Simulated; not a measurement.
# TeZnY3S3, a composed functional: a self-consistent calculation at fixed positions

Program: an electronic-structure code (development build), plane waves with its own PAW datasets. The cell is a stack of two films. It was generated, and needn't be a real material.

## Input

Lengths are in Å, energies in eV and positions fractional. Keys for the starting density, mixing and convergence are left out.

```yaml
crystal:
  lattice:
    - [3.922901, 0.008897, 0.069775]
    - [-1.953745, 3.507118, -0.078779]
    - [0.23577, -0.171252, 13.411797]
  atoms:
    - { symbol: Te, position: [0.265814, 0.586931, 0.069762] }
    - { symbol: Zn, position: [0.030685, 0.90773, 0.200104] }
    - { symbol: "Y", position: [0.125008, 0.566858, 0.467853] }
    - { symbol: "Y", position: [0.850389, 0.922447, 0.695412] }
    - { symbol: "Y", position: [0.574538, 0.276926, 0.906041] }
    - { symbol: S, position: [0.85713, 0.932609, 0.359328] }
    - { symbol: S, position: [0.513956, 0.280127, 0.576864] }
    - { symbol: S, position: [0.160719, 0.583997, 0.783609] }
kpoints:
  mp_grid: { grid: [5, 5, 2], shift: [0.0, 0.5, 0.0] }
magnetization:
  spin_polarized: false
scf:
  occupations: { method: fermi_dirac }
  lower_state_search: "off"
hamiltonian:
  pseudopotentials: { kind: paw }
  xc: { exchange: { b88: 0.67, rpbe: 0.33 }, correlation: lda }
basis:
  ecutwfc: 420
```

## Result

- Free energy: -24906.1333 eV per cell, -3113.2667 eV per atom (its zero depends on the PAW datasets)
- Energy extrapolated to zero smearing: -24906.0714 eV per cell
- Valence electrons: 79
- k-points at the start of the run: 26
- Spin: not polarised

Electrons near each atom are the smooth valence density's integral over a sphere (radii in Å: Te 1.40, Zn 1.40, Y 1.40, S 1.32). The spheres may overlap, only waves up to 11 Å⁻¹ are summed, and the values aren't ionic charges.

| Atom | Electrons |
|---|---|
| Te 1 | 14.30 |
| Zn 2 | 11.22 |
| Y 3 | 8.98 |
| Y 4 | 9.11 |
| Y 5 | 8.95 |
| S 6 | 5.54 |
| S 7 | 5.62 |
| S 8 | 5.69 |

Long-wave Fourier components of the smooth valence density, as its integral over the cell times exp(-iG·r), in electrons:

| h k l | d, Å | Re | Im |
|---|---|---|---|
| 0 0 1 | 13.402 | 5.04 | -0.28 |
| 0 0 2 | 6.701 | 2.22 | -8.15 |
| 0 0 3 | 4.467 | -5.39 | -8.16 |
| 0 1 0 | 3.511 | -3.18 | 9.65 |
| 1 0 0 | 3.431 | 10.9 | -8.66 |
| 0 1 -1 | 3.417 | -14.0 | 3.68 |
| 1 -1 0 | 3.416 | 0.33 | 2.03 |
| 0 1 1 | 3.375 | 4.04 | -2.57 |
| 0 0 4 | 3.351 | -0.08 | 5.90 |
| 1 -1 1 | 3.345 | -2.28 | -2.64 |
| 1 0 1 | 3.339 | -14.4 | -17.2 |
| 1 0 -1 | 3.309 | 2.49 | 2.15 |
| 1 -1 -1 | 3.276 | -2.77 | 4.90 |
| 0 1 -2 | 3.143 | -26.9 | -4.14 |

This state isn't known to be the ground state.
